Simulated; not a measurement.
# Sn2Y2Au2, r2SCAN: a self-consistent calculation at fixed positions

Program: an electronic-structure code (development build), plane waves with its own PAW datasets. The cell is a slab in vacuum. It was generated, and needn't be a real material.

## Input

Lengths are in Å, energies in eV and positions fractional. Keys for the starting density, mixing and convergence are left out.

```yaml
crystal:
  lattice:
    - [7.430555, 0.0, 0.0]
    - [-0.194401, -4.752855, 0.0]
    - [0.0, 0.0, 19.85176203]
  atoms:
    - { symbol: Sn, position: [0.461252, 0.748892, 0.42817358] }
    - { symbol: Sn, position: [0.967105, 0.717195, 0.57182642] }
    - { symbol: "Y", position: [0.237554, 0.27835, 0.50041018] }
    - { symbol: "Y", position: [0.751606, 0.260493, 0.50419896] }
    - { symbol: Au, position: [0.063629, 0.729881, 0.43427951] }
    - { symbol: Au, position: [0.54401, 0.703539, 0.56486268] }
kpoints:
  mp_grid: { grid: [3, 4, 1], shift: [0.0, 0.0, 0.0] }
magnetization:
  spin_polarized: false
scf:
  occupations: { method: gaussian, width: 0.2191 }
  lower_state_search: "off"
hamiltonian:
  pseudopotentials: { kind: paw }
  xc: r2scan
efield:
  axis: 3
  dipole_correction: true
  amplitude: 0.287
basis:
  ecutwfc: 500
```

## Result

- Free energy: -46123.2652 eV per cell, -7687.2109 eV per atom (its zero depends on the PAW datasets)
- Energy extrapolated to zero smearing: -46123.2079 eV per cell
- Valence electrons: 88
- k-points at the start of the run: 7
- Spin: not polarised

Electrons near each atom are the smooth valence density's integral over a sphere (radii in Å: Sn 1.40, Y 1.40, Au 1.40). The spheres may overlap, only waves up to 11 Å⁻¹ are summed, and the values aren't ionic charges.

| Atom | Electrons |
|---|---|
| Sn 1 | 12.19 |
| Sn 2 | 12.22 |
| Y 3 | 8.73 |
| Y 4 | 8.72 |
| Au 5 | 17.82 |
| Au 6 | 17.80 |

Long-wave Fourier components of the smooth valence density, as its integral over the cell times exp(-iG·r), in electrons:

| h k l | d, Å | Re | Im |
|---|---|---|---|
| 0 0 1 | 19.852 | -80.7 | 0.14 |
| 0 0 2 | 9.926 | 61.0 | -0.36 |
| 1 0 0 | 7.424 | 0.24 | -2.46 |
| 1 0 1 | 6.954 | -7.48 | -0.13 |
| 1 0 -1 | 6.954 | 6.99 | 4.56 |
| 0 0 3 | 6.617 | -34.7 | 0.66 |
| 1 0 2 | 5.945 | 13.0 | 3.07 |
| 1 0 -2 | 5.945 | -12.5 | -6.13 |
| 0 0 4 | 4.963 | 8.52 | -0.98 |
| 1 0 3 | 4.940 | -15.6 | -5.92 |
| 1 0 -3 | 4.940 | 15.0 | 7.15 |
| 0 1 0 | 4.753 | -10.7 | 36.9 |
| 0 1 1 | 4.622 | 10.4 | -33.8 |
| 0 1 -1 | 4.622 | 9.24 | -30.0 |

This state isn't known to be the ground state.
